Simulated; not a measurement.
# Mg2H4, Hartree-Fock: a self-consistent calculation at fixed positions

Program: an electronic-structure code (development build), plane waves with its own PAW datasets. The cell is strained, with displaced atoms. It was generated, and needn't be a real material.

## Input

Lengths are in Å, energies in eV and positions fractional. Keys for the starting density, mixing and convergence are left out.

```yaml
crystal:
  lattice:
    - [4.633389, -0.01229, 0.219052]
    - [-0.01229, 4.752024, 0.032922]
    - [0.145041, 0.021798, 2.98197]
  atoms:
    - { symbol: Mg, position: [0.021629, 2.0e-06, 0.973116] }
    - { symbol: Mg, position: [0.549762, 0.482446, 0.492354] }
    - { symbol: H, position: [0.298556, 0.307501, 0.037599] }
    - { symbol: H, position: [0.211188, 0.805994, 0.451629] }
    - { symbol: H, position: [0.71516, 0.714392, 0.024044] }
    - { symbol: H, position: [0.830546, 0.172649, 0.459864] }
kpoints:
  mp_grid: { grid: [3, 3, 4], shift: [0, 0, 0] }
magnetization:
  spin_polarized: false
scf:
  occupations: { method: fermi_dirac }
hamiltonian:
  pseudopotentials: { kind: paw }
  xc: hf
basis:
  ecutwfc: 420
```

## Result

The hybrid ran on the mesh above. Its free energy and density were then corrected to a 4×4×6 mesh, by adding the change that a PBE run showed between the two meshes.

- Free energy: -3890.5705 eV per cell, -648.4284 eV per atom (its zero depends on the PAW datasets)
- Valence electrons: 24
- k-points at the start of the run: 19
- Spin: not polarised

Electrons near each atom are the smooth valence density's integral over a sphere (radii in Å: Mg 1.40, H 0.66). The spheres may overlap, only waves up to 11 Å⁻¹ are summed, and the values aren't ionic charges.

| Atom | Electrons |
|---|---|
| Mg 1 | 9.01 |
| Mg 2 | 8.85 |
| H 3 | 0.70 |
| H 4 | 0.71 |
| H 5 | 0.72 |
| H 6 | 0.74 |

Long-wave Fourier components of the smooth valence density, as its integral over the cell times exp(-iG·r), in electrons:

| h k l | d, Å | Re | Im |
|---|---|---|---|
| 0 1 0 | 4.752 | 0.31 | -0.79 |
| 1 0 0 | 4.617 | 0.55 | 1.31 |
| 1 -1 0 | 3.322 | 14.5 | -3.76 |
| 1 1 0 | 3.301 | 14.7 | -2.40 |
| 0 0 1 | 2.972 | -0.06 | 0.04 |
| 1 0 1 | 2.615 | 12.0 | -1.50 |
| 0 1 1 | 2.536 | 11.9 | 2.09 |
| 0 1 -1 | 2.503 | 11.9 | -0.58 |
| 1 0 -1 | 2.397 | 11.2 | -4.04 |
| 0 2 0 | 2.376 | 10.6 | 1.41 |
| 2 0 0 | 2.309 | 9.14 | -5.03 |
| 1 1 1 | 2.300 | -2.31 | 1.21 |
| 1 -1 1 | 2.282 | 2.64 | 2.32 |
| 1 -1 -1 | 2.153 | 2.33 | 0.78 |

This state isn't known to be the ground state.
